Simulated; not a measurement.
# O, a composed functional: a self-consistent calculation at fixed positions

Program: an electronic-structure code (development build), plane waves with its own PAW datasets. The system is an isolated atom, molecule or cluster in a periodic box.

## Input

Lengths are in Å, energies in eV and positions fractional. Keys for the starting density, mixing and convergence are left out.

```yaml
crystal:
  lattice:
    - [10.875799, 0.0, 0.0]
    - [0.0, 10.799196, 0.0]
    - [0.0, 0.0, 9.181995]
  atoms:
    - { symbol: O, position: [0.642028, 0.584708, 0.465099] }
kpoints:
  mp_grid: { grid: [1, 1, 1], shift: [0.0, 0.0, 0.0] }
magnetization:
  spin_polarized: false
scf:
  occupations: { method: cold, width: 0.0248 }
  lower_state_search: "off"
hamiltonian:
  pseudopotentials: { kind: paw }
  xc: { exchange: { pbe: 0.51, b88: 0.49 }, correlation: pbe }
basis:
  ecutwfc: 420
```

## Result

- Free energy: -560.6256 eV per cell, -560.6256 eV per atom (its zero depends on the PAW datasets)
- Energy extrapolated to zero smearing: -560.6196 eV per cell
- Valence electrons: 6
- k-points at the start of the run: 1
- Spin: not polarised

Electrons near each atom are the smooth valence density's integral over a sphere (radii in Å: O 0.95). The spheres may overlap, only waves up to 11 Å⁻¹ are summed, and the values aren't ionic charges.

| Atom | Electrons |
|---|---|
| O 1 | 5.01 |

Long-wave Fourier components of the smooth valence density, as its integral over the cell times exp(-iG·r), in electrons:

| h k l | d, Å | Re | Im |
|---|---|---|---|
| 1 0 0 | 10.876 | -3.65 | 4.53 |
| 0 1 0 | 10.799 | -5.02 | 2.95 |
| 0 0 1 | 9.182 | -5.61 | -1.25 |
| 1 1 0 | 7.663 | 0.82 | -5.59 |
| 1 -1 0 | 7.663 | 5.29 | -1.99 |
| 1 0 1 | 7.016 | 4.37 | -3.48 |
| 1 0 -1 | 7.016 | 2.48 | -5.01 |
| 0 1 1 | 6.995 | 5.31 | -1.72 |
| 0 1 -1 | 6.995 | 4.08 | -3.81 |
| 1 1 1 | 5.883 | -1.94 | 5.07 |
| 1 1 -1 | 5.883 | 0.40 | 5.41 |
| 1 -1 1 | 5.883 | -5.37 | 0.76 |
| 1 -1 -1 | 5.883 | -4.54 | 2.97 |
| 2 0 0 | 5.438 | -1.13 | -5.21 |

This state isn't known to be the ground state.
